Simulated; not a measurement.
# FeCo, PBE: a self-consistent calculation at fixed positions

Program: an electronic-structure code (development build), plane waves with its own PAW datasets. The system is an isolated atom, molecule or cluster in a periodic box.

## Input

Lengths are in Å, energies in eV and positions fractional. Keys for the starting density, mixing and convergence are left out.

```yaml
crystal:
  lattice:
    - [9.195799, 0.0, 0.0]
    - [0.0, 8.211066, 0.0]
    - [0.0, 0.0, 7.899178]
  atoms:
    - { symbol: Fe, position: [0.394263, 0.269393, 0.985191] }
    - { symbol: Co, position: [0.630259, 0.382117, 0.820834] }
kpoints:
  mp_grid: { grid: [1, 1, 1], shift: [0.0, 0.0, 0.0] }
magnetization:
  spin_polarized: false
scf:
  occupations: { method: fermi_dirac }
  lower_state_search: "off"
hamiltonian:
  pseudopotentials: { kind: paw }
  xc: pbe
basis:
  ecutwfc: 420
```

## Result

- Free energy: -9595.4378 eV per cell, -4797.7189 eV per atom (its zero depends on the PAW datasets)
- Energy extrapolated to zero smearing: -9595.0160 eV per cell
- Valence electrons: 33
- k-points at the start of the run: 1
- Spin: not polarised

Electrons near each atom are the smooth valence density's integral over a sphere (radii in Å: Fe 1.40, Co 1.39). The spheres may overlap, only waves up to 11 Å⁻¹ are summed, and the values aren't ionic charges.

| Atom | Electrons |
|---|---|
| Fe 1 | 14.86 |
| Co 2 | 15.84 |

Long-wave Fourier components of the smooth valence density, as its integral over the cell times exp(-iG·r), in electrons:

| h k l | d, Å | Re | Im |
|---|---|---|---|
| 1 0 0 | 9.196 | -23.4 | 2.53 |
| 0 1 0 | 8.211 | -13.8 | -25.9 |
| 0 0 1 | 7.899 | 22.0 | 16.0 |
| 1 1 0 | 6.125 | 8.22 | 11.5 |
| 1 -1 0 | 6.125 | 10.4 | -25.8 |
| 1 0 1 | 5.992 | -25.2 | -14.6 |
| 1 0 -1 | 5.992 | -6.77 | 6.90 |
| 0 1 1 | 5.693 | 4.07 | -28.9 |
| 0 1 -1 | 5.693 | -17.5 | -8.27 |
| 1 1 1 | 4.840 | -0.74 | 24.0 |
| 1 1 -1 | 4.840 | -0.24 | -1.33 |
| 1 -1 1 | 4.840 | 24.0 | -15.0 |
| 1 -1 -1 | 4.840 | -4.59 | -17.3 |
| 2 0 0 | 4.598 | 2.64 | -1.54 |

This state isn't known to be the ground state.
